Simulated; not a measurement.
# SeRb2Cl6, PBE: a self-consistent calculation at fixed positions

Program: an electronic-structure code (development build), plane waves with its own PAW datasets. The cell matches entry 1010186 of the Crystallography Open Database, at 1.006 times its volume per atom.

## Input

Lengths are in Å, energies in eV and positions fractional. Keys for the starting density, mixing and convergence are left out.

```yaml
crystal:
  lattice:
    - [0.0, 4.998741, 4.998741]
    - [4.998741, 0.0, 4.998741]
    - [4.998741, 4.998741, 0.0]
  atoms:
    - { symbol: Se, position: [0.0, 0.0, 0.0] }
    - { symbol: Rb, position: [0.25, 0.25, 0.25] }
    - { symbol: Rb, position: [0.75, 0.75, 0.75] }
    - { symbol: Cl, position: [0.76, 0.24, 0.24] }
    - { symbol: Cl, position: [0.24, 0.76, 0.24] }
    - { symbol: Cl, position: [0.24, 0.76, 0.76] }
    - { symbol: Cl, position: [0.76, 0.24, 0.76] }
    - { symbol: Cl, position: [0.24, 0.24, 0.76] }
    - { symbol: Cl, position: [0.76, 0.76, 0.24] }
kpoints:
  mp_grid: { grid: [3, 3, 3], shift: [0.0, 0.0, 0.0] }
magnetization:
  spin_polarized: false
scf:
  occupations: { method: fermi_dirac }
  lower_state_search: "off"
hamiltonian:
  pseudopotentials: { kind: paw }
  xc: pbe
basis:
  ecutwfc: 420
```

## Result

- Free energy: -18490.9182 eV per cell, -2054.5465 eV per atom (its zero depends on the PAW datasets)
- Energy extrapolated to zero smearing: -18490.9182 eV per cell
- Valence electrons: 76
- k-points at the start of the run: 4
- Spin: not polarised

Electrons near each atom are the smooth valence density's integral over a sphere (radii in Å: Se 1.40, Rb 1.40, Cl 1.28). The spheres may overlap, only waves up to 11 Å⁻¹ are summed, and the values aren't ionic charges.

| Atom | Electrons |
|---|---|
| Se 1 | 14.88 |
| Rb 2 | 7.45 |
| Rb 3 | 7.45 |
| Cl 4 | 6.19 |
| Cl 5 | 6.19 |
| Cl 6 | 6.19 |
| Cl 7 | 6.19 |
| Cl 8 | 6.19 |
| Cl 9 | 6.19 |

Long-wave Fourier components of the smooth valence density, as its integral over the cell times exp(-iG·r), in electrons:

| h k l | d, Å | Re | Im |
|---|---|---|---|
| 0 0 1 | 5.772 | 16.1 | 0.00 |
| 0 1 0 | 5.772 | 16.1 | 0.00 |
| 1 0 0 | 5.772 | 16.1 | 0.00 |
| 1 1 1 | 5.772 | 16.1 | 0.00 |
| 0 1 1 | 4.999 | 11.4 | 0.00 |
| 1 0 1 | 4.999 | 11.4 | 0.00 |
| 1 1 0 | 4.999 | 11.4 | 0.00 |
| 0 1 -1 | 3.535 | 13.1 | 0.00 |
| 1 0 -1 | 3.535 | 13.1 | 0.00 |
| 1 1 2 | 3.535 | 13.1 | 0.00 |
| 1 2 1 | 3.535 | 13.1 | 0.00 |
| 1 -1 0 | 3.535 | 13.1 | 0.00 |
| 2 1 1 | 3.535 | 13.1 | 0.00 |
| 0 1 2 | 3.014 | 10.2 | 0.00 |

This state isn't known to be the ground state.
